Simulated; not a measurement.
# Ni, a composed functional: a self-consistent calculation at fixed positions

Program: an electronic-structure code (development build), plane waves with its own PAW datasets. The system is an isolated atom, molecule or cluster in a periodic box.

## Input

Lengths are in Å, energies in eV and positions fractional. Keys for the starting density, mixing and convergence are left out.

```yaml
crystal:
  lattice:
    - [9.028031, 0.0, 0.0]
    - [0.0, 9.16393, 0.0]
    - [0.0, 0.0, 9.245155]
  atoms:
    - { symbol: Ni, position: [0.5, 0.5, 0.5], spin: 2.0 }
kpoints:
  mp_grid: { grid: [1, 1, 1], shift: [0.0, 0.0, 0.0] }
magnetization:
  spin_polarized: true
scf:
  occupations: { method: gaussian, width: 0.0732 }
hamiltonian:
  pseudopotentials: { kind: paw }
  xc: { exchange: r2scan, correlation: pbe }
basis:
  ecutwfc: 500
```

## Result

- Free energy: -5839.7724 eV per cell, -5839.7724 eV per atom (its zero depends on the PAW datasets)
- Energy extrapolated to zero smearing: -5839.7724 eV per cell
- Valence electrons: 18
- k-points at the start of the run: 1 (the crystal's symmetry wasn't imposed)
- Spin: collinear
- Total spin moment of the cell: about 2.0 μB

Electrons near each atom are the smooth valence density's integral over a sphere (radii in Å: Ni 1.38). The spheres may overlap, only waves up to 11 Å⁻¹ are summed, and the values aren't ionic charges. The spin moments are the program's own, from other spheres that don't overlap.

| Atom | Electrons | Spin moment, μB |
|---|---|---|
| Ni 1 | 16.71 | 2.00 |

Long-wave Fourier components of the smooth valence density, as its integral over the cell times exp(-iG·r), in electrons:

| h k l | d, Å | Re | Im |
|---|---|---|---|
| 0 0 1 | 9.245 | -17.3 | 0.00 |
| 0 1 0 | 9.164 | -17.3 | 0.00 |
| 1 0 0 | 9.028 | -17.2 | 0.00 |
| 0 1 1 | 6.508 | 16.7 | 0.00 |
| 0 1 -1 | 6.508 | 16.8 | 0.00 |
| 1 0 1 | 6.459 | 16.6 | 0.00 |
| 1 0 -1 | 6.459 | 16.6 | 0.00 |
| 1 1 0 | 6.431 | 16.6 | 0.00 |
| 1 -1 0 | 6.431 | 16.6 | 0.00 |
| 1 1 1 | 5.279 | -16.1 | 0.00 |
| 1 1 -1 | 5.279 | -16.1 | 0.00 |
| 1 -1 1 | 5.279 | -16.1 | 0.00 |
| 1 -1 -1 | 5.279 | -16.1 | 0.00 |
| 0 0 2 | 4.623 | 15.7 | 0.00 |

This state isn't known to be the ground state.
